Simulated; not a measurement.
# O2RuNa, a composed functional: a self-consistent calculation at fixed positions

Program: an electronic-structure code (development build), plane waves with its own PAW datasets. The cell is a known structure type with other elements put in, at an estimated volume. It was generated, and needn't be a real material.

## Input

Lengths are in Å, energies in eV and positions fractional. Keys for the starting density, mixing and convergence are left out.

```yaml
crystal:
  lattice:
    - [0.0, 2.957551, 0.0]
    - [2.7559, -1.478776, 0.0]
    - [-0.731467, 1.478776, -5.414594]
  atoms:
    - { symbol: O, position: [0.278, 0.761, 0.205] }
    - { symbol: O, position: [0.722, 0.239, 0.795] }
    - { symbol: Ru, position: [0.0, 0.0, 0.0], spin: 2.0 }
    - { symbol: Na, position: [0.5, 0.5, 0.5] }
kpoints:
  mp_grid: { grid: [4, 4, 2], shift: [0, 0, 0] }
magnetization:
  spin_polarized: true
scf:
  occupations: { method: fermi_dirac }
hamiltonian:
  pseudopotentials: { kind: paw }
  xc: { exchange: pbesol, correlation: pbesol, exx: { coeff: 0.057 } }
basis:
  ecutwfc: 420
```

## Result

The hybrid ran on the mesh above. Its free energy and density were then corrected to a 7×7×4 mesh, by adding the change that a PBEsol run showed between the two meshes.

- Free energy: -8419.0873 eV per cell, -2104.7718 eV per atom (its zero depends on the PAW datasets)
- Valence electrons: 37
- k-points at the start of the run: 20
- Spin: collinear
- Total spin moment of the cell: about 1.0 μB

Electrons near each atom are the smooth valence density's integral over a sphere (radii in Å: O 0.95, Ru 1.40, Na 1.40). The spheres may overlap, only waves up to 11 Å⁻¹ are summed, and the values aren't ionic charges. The spin moments are the program's own, from other spheres that don't overlap.

| Atom | Electrons | Spin moment, μB |
|---|---|---|
| O 1 | 5.69 | 0.07 |
| O 2 | 5.69 | 0.07 |
| Ru 3 | 15.50 | 0.64 |
| Na 4 | 8.48 | 0.00 |

Long-wave Fourier components of the smooth valence density, as the integral over the cell of the density times exp(-iG·r), in electrons:

| h k l | d, Å | Re | Im |
|---|---|---|---|
| 0 0 1 | 5.415 | 8.53 | 0.00 |
| 0 1 0 | 2.731 | 2.93 | 0.00 |
| 0 0 2 | 2.707 | 7.96 | 0.00 |
| 0 1 -1 | 2.581 | 7.02 | 0.00 |
| 1 0 0 | 2.566 | 0.63 | 0.00 |
| 1 -1 1 | 2.566 | 0.63 | 0.00 |
| 1 -1 0 | 2.493 | 6.38 | 0.00 |
| 1 0 1 | 2.493 | 6.39 | 0.00 |
| 0 1 1 | 2.317 | 20.0 | 0.00 |
| 1 0 -1 | 2.177 | 18.3 | 0.00 |
| 1 -1 2 | 2.177 | 18.3 | 0.00 |
| 0 1 -2 | 2.066 | -2.90 | 0.00 |
| 1 0 2 | 2.049 | -1.65 | 0.00 |
| 1 -1 -1 | 2.049 | -1.65 | 0.00 |

This state isn't known to be the ground state. The atoms' spin moments are those before the correction to the finer mesh.
